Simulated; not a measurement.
# VSi2Pd2, a composed functional: a self-consistent calculation at fixed positions

Program: an electronic-structure code (development build), plane waves with its own PAW datasets. The cell is a known structure type with other elements put in, then strained and with its atoms displaced. It was generated, and needn't be a real material.

## Input

Lengths are in Å, energies in eV and positions fractional. Keys for the starting density, mixing and convergence are left out.

```yaml
crystal:
  lattice:
    - [-0.039366, 3.774937, -0.075236]
    - [3.885925, -0.039366, -0.041353]
    - [1.972813, 1.957904, -4.816258]
  atoms:
    - { symbol: V, position: [0.010263, 0.018258, 0.995199] }
    - { symbol: Si, position: [0.404487, 0.419132, 0.203088] }
    - { symbol: Si, position: [0.599576, 0.574009, 0.748955] }
    - { symbol: Pd, position: [0.783901, 0.273958, 0.478499] }
    - { symbol: Pd, position: [0.249745, 0.773074, 0.499155] }
kpoints:
  mp_grid: { grid: [5, 5, 4], shift: [0.5, 0.0, 0.5] }
magnetization:
  spin_polarized: false
scf:
  occupations: { method: fermi_dirac }
  lower_state_search: "off"
hamiltonian:
  pseudopotentials: { kind: paw }
  xc: { exchange: r2scan, correlation: pbe }
basis:
  ecutwfc: 500
```

## Result

- Free energy: -18165.6884 eV per cell, -3633.1377 eV per atom (its zero depends on the PAW datasets)
- Energy extrapolated to zero smearing: -18165.6308 eV per cell
- Valence electrons: 57
- k-points at the start of the run: 50
- Spin: not polarised

Electrons near each atom are the smooth valence density's integral over a sphere (radii in Å: V 1.40, Si 1.40, Pd 1.40). The spheres may overlap, only waves up to 11 Å⁻¹ are summed, and the values aren't ionic charges.

| Atom | Electrons |
|---|---|
| V 1 | 11.81 |
| Si 2 | 4.20 |
| Si 3 | 4.49 |
| Pd 4 | 18.00 |
| Pd 5 | 17.96 |

Long-wave Fourier components of the smooth valence density, as its integral over the cell times exp(-iG·r), in electrons:

| h k l | d, Å | Re | Im |
|---|---|---|---|
| 0 0 1 | 4.754 | -18.5 | -1.66 |
| 0 1 1 | 3.624 | 5.73 | -1.03 |
| 0 1 0 | 3.569 | 6.20 | -1.13 |
| 1 0 1 | 3.554 | 5.91 | -0.60 |
| 1 0 0 | 3.460 | 9.30 | -0.86 |
| 1 -1 0 | 2.735 | -12.1 | -0.58 |
| 1 1 1 | 2.678 | -11.9 | 3.00 |
| 0 1 2 | 2.482 | 10.3 | -0.18 |
| 1 0 2 | 2.475 | 7.20 | 0.12 |
| 0 1 -1 | 2.430 | 8.41 | -1.32 |
| 1 -1 1 | 2.385 | 25.6 | 2.69 |
| 1 0 -1 | 2.381 | 3.90 | -0.12 |
| 1 1 2 | 2.377 | 25.1 | -3.02 |
| 0 0 2 | 2.377 | 24.3 | 2.75 |

This state isn't known to be the ground state.
